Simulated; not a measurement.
# Ca2Sn2Si2O10, BLYP: a self-consistent calculation at fixed positions

Program: an electronic-structure code (development build), plane waves with its own PAW datasets. The cell is strained, with displaced atoms. It was generated, and needn't be a real material.

## Input

Lengths are in Å, energies in eV and positions fractional. Keys for the starting density, mixing and convergence are left out.

```yaml
crystal:
  lattice:
    - [-7.129661, -0.008553, -0.013516]
    - [-1.31854, -4.396867, 3.02633]
    - [-1.307905, 4.419956, 3.064437]
  atoms:
    - { symbol: Ca, position: [0.766123, 0.84686, 0.165141] }
    - { symbol: Ca, position: [0.252307, 0.170246, 0.845069] }
    - { symbol: Sn, position: [0.489181, 0.52474, 0.512586] }
    - { symbol: Sn, position: [0.996589, 0.492177, 0.501327] }
    - { symbol: Si, position: [0.255511, 0.824519, 0.187429] }
    - { symbol: Si, position: [0.740751, 0.17847, 0.821023] }
    - { symbol: O, position: [0.248283, 0.408436, 0.586003] }
    - { symbol: O, position: [0.760912, 0.5924, 0.420386] }
    - { symbol: O, position: [0.08308, 0.101216, 0.257705] }
    - { symbol: O, position: [0.410765, 0.767559, 0.904791] }
    - { symbol: O, position: [0.912869, 0.898153, 0.763698] }
    - { symbol: O, position: [0.581071, 0.233696, 0.116988] }
    - { symbol: O, position: [0.623943, 0.169047, 0.591663] }
    - { symbol: O, position: [0.878512, 0.393121, 0.815451] }
    - { symbol: O, position: [0.365356, 0.833533, 0.400487] }
    - { symbol: O, position: [0.127878, 0.59853, 0.169163] }
kpoints:
  mp_grid: { grid: [3, 4, 4], shift: [0.0, 0.5, 0.5] }
magnetization:
  spin_polarized: false
scf:
  occupations: { method: fermi_dirac, width: 0.0131 }
  lower_state_search: "off"
hamiltonian:
  pseudopotentials: { kind: paw }
  xc: blyp
basis:
  ecutwfc: 420
```

## Result

- Free energy: -22713.3305 eV per cell, -1419.5832 eV per atom (its zero depends on the PAW datasets)
- Energy extrapolated to zero smearing: -22713.3305 eV per cell
- Valence electrons: 116
- k-points at the start of the run: 24
- Spin: not polarised

Electrons near each atom are the smooth valence density's integral over a sphere (radii in Å: Ca 1.40, Sn 1.40, Si 1.40, O 0.95). The spheres may overlap, only waves up to 11 Å⁻¹ are summed, and the values aren't ionic charges.

| Atom | Electrons |
|---|---|
| Ca 1 | 8.58 |
| Ca 2 | 8.58 |
| Sn 3 | 12.69 |
| Sn 4 | 13.10 |
| Si 5 | 7.69 |
| Si 6 | 6.68 |
| O 7 | 5.85 |
| O 8 | 5.87 |
| O 9 | 5.92 |
| O 10 | 5.91 |
| O 11 | 5.88 |
| O 12 | 5.83 |
| O 13 | 5.83 |
| O 14 | 5.85 |
| O 15 | 5.94 |
| O 16 | 5.83 |

Long-wave Fourier components of the smooth valence density, as its integral over the cell times exp(-iG·r), in electrons:

| h k l | d, Å | Re | Im |
|---|---|---|---|
| 1 0 0 | 6.552 | 1.28 | -1.16 |
| 0 0 1 | 5.034 | -16.6 | 0.22 |
| 0 1 0 | 4.994 | -14.1 | 0.44 |
| 1 0 1 | 4.811 | 2.98 | -1.15 |
| 1 1 0 | 4.797 | -4.61 | 0.21 |
| 0 1 -1 | 4.408 | 11.4 | 1.48 |
| 1 1 -1 | 3.667 | 0.05 | 2.70 |
| 1 -1 1 | 3.648 | -1.78 | -0.69 |
| 1 0 -1 | 3.486 | 1.11 | 0.37 |
| 1 -1 0 | 3.464 | -1.96 | 1.97 |
| 1 1 1 | 3.307 | 1.41 | 1.99 |
| 2 0 0 | 3.276 | 1.86 | 3.77 |
| 2 1 0 | 3.272 | -29.8 | -0.89 |
| 2 0 1 | 3.270 | -27.4 | 0.24 |

This state isn't known to be the ground state.
